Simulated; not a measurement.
# TiO3Eu, r2SCANh: a self-consistent calculation at fixed positions

Program: an electronic-structure code (development build), plane waves with its own PAW datasets. The cell is strained, with displaced atoms. It was generated, and needn't be a real material.

## Input

Lengths are in Å, energies in eV and positions fractional. Keys for the starting density, mixing and convergence are left out.

```yaml
crystal:
  lattice:
    - [3.922744, 0.034128, 0.081934]
    - [0.034128, 3.825168, 0.01825]
    - [0.081934, 0.01825, 3.984027]
  atoms:
    - { symbol: Ti, position: [0.499752, 0.489633, 0.499137], spin: 1.0 }
    - { symbol: O, position: [0.492049, 0.503378, 0.993223] }
    - { symbol: O, position: [0.008265, 0.495585, 0.499139] }
    - { symbol: O, position: [0.49954, 0.011557, 0.508829] }
    - { symbol: Eu, position: [0.999223, 0.004659, 0.001128], spin: -7.0 }
kpoints:
  mp_grid: { grid: [3, 3, 3], shift: [0, 0, 0] }
magnetization:
  spin_polarized: true
scf:
  occupations: { method: fermi_dirac }
hamiltonian:
  pseudopotentials: { kind: paw }
  xc: r2scanh
basis:
  ecutwfc: 500
```

## Result

The hybrid ran on the mesh above. Its free energy and density were then corrected to a 5×5×5 mesh, by adding the change that an r2SCAN run showed between the two meshes.

- Free energy: -12997.6154 eV per cell, -2599.5231 eV per atom (its zero depends on the PAW datasets)
- Valence electrons: 47
- k-points at the start of the run: 14
- Spin: collinear
- Total spin moment of the cell: about -7.0 μB

Electrons near each atom are the smooth valence density's integral over a sphere (radii in Å: Ti 1.40, O 0.95, Eu 1.40). The spheres may overlap, only waves up to 11 Å⁻¹ are summed, and the values aren't ionic charges. The spin moments are the program's own, from other spheres that don't overlap.

| Atom | Electrons | Spin moment, μB |
|---|---|---|
| Ti 1 | 12.08 | -0.12 |
| O 2 | 5.77 | 0.03 |
| O 3 | 5.79 | 0.03 |
| O 4 | 5.82 | 0.02 |
| Eu 5 | 14.78 | -6.72 |

Long-wave Fourier components of the smooth valence density, as the integral over the cell of the density times exp(-iG·r), in electrons:

| h k l | d, Å | Re | Im |
|---|---|---|---|
| 0 0 1 | 3.981 | -1.81 | 0.36 |
| 1 0 0 | 3.920 | -1.83 | -0.50 |
| 0 1 0 | 3.825 | -1.85 | -1.31 |
| 1 0 1 | 2.853 | 11.8 | -0.41 |
| 0 1 1 | 2.770 | 11.5 | 0.75 |
| 1 1 0 | 2.761 | 11.4 | 0.77 |
| 0 1 -1 | 2.746 | 11.4 | 0.66 |
| 1 0 -1 | 2.737 | 11.3 | 0.56 |
| 1 -1 0 | 2.714 | 11.2 | 0.20 |
| 1 1 1 | 2.308 | 12.8 | -0.92 |
| 1 -1 1 | 2.266 | 12.5 | 0.74 |
| 1 1 -1 | 2.232 | 12.3 | -0.68 |
| 1 -1 -1 | 2.220 | 12.1 | 0.93 |
| 0 0 2 | 1.991 | 19.8 | -0.08 |

This state isn't known to be the ground state. The atoms' spin moments are those before the correction to the finer mesh. A hybrid can settle in a wrong state on a partly filled d or f shell, so these values are doubtful.
